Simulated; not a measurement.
# LuFe2O4, a composed functional +U: a self-consistent calculation at fixed positions

Program: an electronic-structure code (development build), plane waves with its own PAW datasets. The cell is strained, with displaced atoms. It was generated, and needn't be a real material.

## Input

Lengths are in Å, energies in eV and positions fractional. Keys for the starting density, mixing and convergence are left out.

```yaml
crystal:
  lattice:
    - [3.441376, 0.066842, 0.03519]
    - [-1.662801, 3.054361, 0.00335]
    - [0.047596, -1.999284, 8.663905]
  atoms:
    - { symbol: Lu, position: [0.032771, 0.007702, 0.993138] }
    - { symbol: Fe, position: [0.267454, 0.425303, 0.643311] }
    - { symbol: Fe, position: [0.845802, 0.56157, 0.340444] }
    - { symbol: O, position: [0.098713, 0.247536, 0.389426] }
    - { symbol: O, position: [0.854583, 0.761352, 0.643346] }
    - { symbol: O, position: [0.28255, 0.571211, 0.868298] }
    - { symbol: O, position: [0.722637, 0.416548, 0.118234] }
  symmetry: { detect: false, time_reversal: true }
kpoints:
  mp_grid: { grid: [6, 6, 2], shift: [0.5, 0.5, 0.0] }
magnetization:
  spin_polarized: true
scf:
  occupations: { method: gaussian, width: 0.0241 }
  lower_state_search: "off"
hamiltonian:
  pseudopotentials: { kind: paw }
  xc:
    exchange: { pbe: { weight: 1.0, kappa: 1.215, mu: 0.189 } }
    correlation: { pbesol: 1.0 }
  hubbard:
    projectors: all-electron-ortho-atomic
    sites:
      - { species: Fe, l: d, u_eff: 4.84 }
      - { species: O, l: p, u_eff: 2.81 }
basis:
  ecutwfc: 420
```

## Result

- Free energy: -25928.4500 eV per cell, -3704.0643 eV per atom (its zero depends on the PAW datasets)
- Energy extrapolated to zero smearing: -25928.4500 eV per cell
- Valence electrons: 81
- k-points at the start of the run: 36
- Spin: collinear
- Total spin moment of the cell: about 1.0 μB

Electrons near each atom are the smooth valence density's integral over a sphere (radii in Å: Lu 1.40, Fe 1.40, O 0.95). The spheres may overlap, only waves up to 11 Å⁻¹ are summed, and the values aren't ionic charges. The spin moments are the program's own, from other spheres that don't overlap.

| Atom | Electrons | Spin moment, μB |
|---|---|---|
| Lu 1 | 22.94 | 0.00 |
| Fe 2 | 15.55 | 3.78 |
| Fe 3 | 15.79 | -3.12 |
| O 4 | 5.76 | 0.00 |
| O 5 | 5.75 | 0.26 |
| O 6 | 5.79 | 0.12 |
| O 7 | 5.78 | -0.01 |

Long-wave Fourier components of the smooth valence density, as its integral over the cell times exp(-iG·r), in electrons:

| h k l | d, Å | Re | Im |
|---|---|---|---|
| 0 0 1 | 8.676 | 6.14 | 1.20 |
| 0 0 2 | 4.338 | 11.5 | 1.18 |
| 0 1 -1 | 3.060 | 25.2 | -1.38 |
| 1 0 0 | 3.042 | 27.1 | -4.25 |
| 0 1 0 | 3.011 | -11.1 | -1.91 |
| 1 0 -1 | 2.957 | -10.1 | 4.31 |
| 1 -1 0 | 2.934 | 24.2 | -3.13 |
| 0 0 3 | 2.892 | 37.4 | 2.47 |
| 1 -1 1 | 2.890 | -10.1 | 5.03 |
| 1 0 1 | 2.790 | 25.7 | -7.20 |
| 0 1 -2 | 2.774 | 26.6 | -4.69 |
| 1 -1 -1 | 2.681 | 24.8 | -12.2 |
| 0 1 1 | 2.670 | 19.8 | 1.83 |
| 1 0 -2 | 2.607 | 16.9 | -13.4 |

This state isn't known to be the ground state.
